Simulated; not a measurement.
# Co2SnSc, PBE: a self-consistent calculation at fixed positions

Program: an electronic-structure code (development build), plane waves with its own PAW datasets. The cell is a crystal's, with a point defect. It was generated, and needn't be a real material.

## Input

Lengths are in Å, energies in eV and positions fractional. Keys for the starting density, mixing and convergence are left out.

```yaml
crystal:
  lattice:
    - [0.010827, 3.141373, 3.113981]
    - [3.216994, -0.012124, 3.136931]
    - [3.174171, 3.121501, 0.030699]
  atoms:
    - { symbol: Co, position: [0.288424, 0.273258, 0.257729] }
    - { symbol: Sn, position: [0.718499, 0.722708, 0.744281] }
    - { symbol: Sc, position: [0.495335, 0.543386, 0.511326] }
    - { symbol: Co, position: [0.945262, 0.045076, 0.967601] }
kpoints:
  mp_grid: { grid: [5, 5, 5], shift: [0.0, 0.5, 0.5] }
magnetization:
  spin_polarized: false
scf:
  occupations: { method: methfessel_paxton, width: 0.2216 }
  lower_state_search: "off"
hamiltonian:
  pseudopotentials: { kind: paw }
  xc: pbe
basis:
  ecutwfc: 420
```

## Result

- Free energy: -18410.9458 eV per cell, -4602.7365 eV per atom (its zero depends on the PAW datasets)
- Energy extrapolated to zero smearing: -18410.9425 eV per cell
- Valence electrons: 59
- k-points at the start of the run: 63
- Spin: not polarised

Electrons near each atom are the smooth valence density's integral over a sphere (radii in Å: Co 1.39, Sn 1.40, Sc 1.40). The spheres may overlap, only waves up to 11 Å⁻¹ are summed, and the values aren't ionic charges.

| Atom | Electrons |
|---|---|
| Co 1 | 16.67 |
| Sn 2 | 12.61 |
| Sc 3 | 9.96 |
| Co 4 | 16.70 |

Long-wave Fourier components of the smooth valence density, as the integral over the cell of the density times exp(-iG·r), in electrons:

| h k l | d, Å | Re | Im |
|---|---|---|---|
| 0 1 0 | 3.662 | 2.49 | -6.17 |
| 1 1 1 | 3.643 | 15.9 | 9.73 |
| 1 0 0 | 3.626 | 0.42 | 0.33 |
| 0 0 1 | 3.596 | 5.13 | -1.00 |
| 0 1 1 | 3.190 | -1.90 | -2.57 |
| 1 0 1 | 3.137 | -3.01 | 8.21 |
| 1 1 0 | 3.110 | -0.55 | 1.03 |
| 1 -1 0 | 2.248 | 29.5 | 6.74 |
| 1 2 1 | 2.246 | 28.1 | -5.27 |
| 1 1 2 | 2.225 | 28.1 | 0.66 |
| 2 1 1 | 2.212 | 25.8 | 1.47 |
| 1 0 -1 | 2.208 | 30.9 | 0.87 |
| 0 1 -1 | 2.206 | 29.8 | -5.99 |
| 0 2 1 | 1.930 | 10.4 | 3.07 |

This state isn't known to be the ground state. Spin polarisation was switched off, and a magnetic state may lie much lower.
